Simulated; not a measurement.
# Si2Tm2Cu2, PBE: a self-consistent calculation at fixed positions

Program: an electronic-structure code (development build), plane waves with its own PAW datasets. The cell is strained, with displaced atoms. It was generated, and needn't be a real material.

## Input

Lengths are in Å, energies in eV and positions fractional. Keys for the starting density, mixing and convergence are left out.

```yaml
crystal:
  lattice:
    - [4.221407, -0.005899, 0.157745]
    - [-2.115812, 3.589993, -0.069515]
    - [0.273669, 0.018746, 7.382314]
  atoms:
    - { symbol: Si, position: [0.322597, 0.669903, 0.745186] }
    - { symbol: Si, position: [0.666688, 0.335847, 0.244765] }
    - { symbol: Tm, position: [0.00255, 0.999552, 0.998668] }
    - { symbol: Tm, position: [0.999663, 0.99423, 0.498834] }
    - { symbol: Cu, position: [0.318553, 0.668283, 0.251619] }
    - { symbol: Cu, position: [0.67834, 0.33486, 0.751076] }
kpoints:
  mp_grid: { grid: [5, 5, 3], shift: [0.5, 0.5, 0.0] }
magnetization:
  spin_polarized: true
scf:
  occupations: { method: gaussian, width: 0.2589 }
hamiltonian:
  pseudopotentials: { kind: paw }
  xc: pbe
basis:
  ecutwfc: 420
```

## Result

- Free energy: -40348.4506 eV per cell, -6724.7418 eV per atom (its zero depends on the PAW datasets)
- Energy extrapolated to zero smearing: -40348.2142 eV per cell
- Valence electrons: 92
- k-points at the start of the run: 38
- Spin: collinear
- Total spin moment of the cell: about 3.0 μB

Electrons near each atom are the smooth valence density's integral over a sphere (radii in Å: Si 1.40, Tm 1.40, Cu 1.40). The spheres may overlap, only waves up to 11 Å⁻¹ are summed, and the values aren't ionic charges. The spin moments are the program's own, from other spheres that don't overlap.

| Atom | Electrons | Spin moment, μB |
|---|---|---|
| Si 1 | 3.46 | 0.01 |
| Si 2 | 3.45 | 0.01 |
| Tm 3 | 20.86 | 1.47 |
| Tm 4 | 20.86 | 1.47 |
| Cu 5 | 18.75 | 0.01 |
| Cu 6 | 18.76 | 0.01 |

Long-wave Fourier components of the smooth valence density, as its integral over the cell times exp(-iG·r), in electrons:

| h k l | d, Å | Re | Im |
|---|---|---|---|
| 0 0 1 | 7.367 | -0.05 | 0.02 |
| 0 0 2 | 3.683 | -0.16 | 0.85 |
| 1 -1 0 | 3.638 | 14.9 | -1.38 |
| 1 0 0 | 3.628 | 19.7 | -0.43 |
| 0 1 0 | 3.587 | 17.2 | 0.87 |
| 1 -1 1 | 3.344 | 22.6 | 0.33 |
| 1 0 1 | 3.344 | -25.0 | -0.14 |
| 0 1 1 | 3.232 | 23.7 | -1.04 |
| 0 1 -1 | 3.218 | -23.7 | -0.65 |
| 1 -1 -1 | 3.185 | -22.3 | -0.41 |
| 1 0 -1 | 3.172 | 24.8 | 0.18 |
| 1 0 2 | 2.675 | 41.8 | 0.24 |
| 1 -1 2 | 2.672 | 45.6 | -0.18 |
| 0 1 2 | 2.577 | 42.5 | 0.67 |

This state isn't known to be the ground state. An open f shell has many self-consistent states, and a run often ends in a higher one.
